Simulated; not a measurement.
# AgGd, r2SCAN: a self-consistent calculation at fixed positions

Program: an electronic-structure code (development build), plane waves with its own PAW datasets. The cell is a known structure type with other elements put in, at an estimated volume. It was generated, and needn't be a real material.

## Input

Lengths are in Å, energies in eV and positions fractional. Keys for the starting density, mixing and convergence are left out.

```yaml
crystal:
  lattice:
    - [3.668775, 0.0, 0.0]
    - [0.0, 3.668775, 0.0]
    - [0.0, 0.0, 3.668775]
  atoms:
    - { symbol: Ag, position: [0.0, 0.0, 0.0] }
    - { symbol: Gd, position: [0.5, 0.5, 0.5] }
kpoints:
  mp_grid: { grid: [5, 5, 5], shift: [0.5, 0.5, 0.5] }
magnetization:
  spin_polarized: false
scf:
  occupations: { method: fermi_dirac }
  lower_state_search: standard
hamiltonian:
  pseudopotentials: { kind: paw }
  xc: r2scan
basis:
  ecutwfc: 500
```

## Result

- Free energy: -16942.8957 eV per cell, -8471.4479 eV per atom (its zero depends on the PAW datasets)
- Energy extrapolated to zero smearing: -16942.8331 eV per cell
- Valence electrons: 37
- k-points at the start of the run: 63 (the crystal's symmetry wasn't imposed)
- Spin: not polarised

Electrons near each atom are the smooth valence density's integral over a sphere (radii in Å: Ag 1.40, Gd 1.40). The spheres may overlap, only waves up to 11 Å⁻¹ are summed, and the values aren't ionic charges.

| Atom | Electrons |
|---|---|
| Ag 1 | 18.13 |
| Gd 2 | 15.83 |

Long-wave Fourier components of the smooth valence density, as its integral over the cell times exp(-iG·r), in electrons:

| h k l | d, Å | Re | Im |
|---|---|---|---|
| 0 0 1 | 3.669 | 2.15 | 0.00 |
| 0 1 0 | 3.669 | 2.15 | 0.00 |
| 1 0 0 | 3.669 | 2.15 | 0.00 |
| 0 1 1 | 2.594 | 20.4 | 0.00 |
| 0 1 -1 | 2.594 | 20.4 | 0.00 |
| 1 0 1 | 2.594 | 20.4 | 0.00 |
| 1 0 -1 | 2.594 | 20.4 | 0.00 |
| 1 1 0 | 2.594 | 20.4 | 0.00 |
| 1 -1 0 | 2.594 | 20.4 | 0.00 |
| 1 1 1 | 2.118 | 1.58 | 0.00 |
| 1 1 -1 | 2.118 | 1.58 | 0.00 |
| 1 -1 1 | 2.118 | 1.58 | 0.00 |
| 1 -1 -1 | 2.118 | 1.58 | 0.00 |
| 0 0 2 | 1.834 | 13.1 | 0.00 |

This state isn't known to be the ground state.
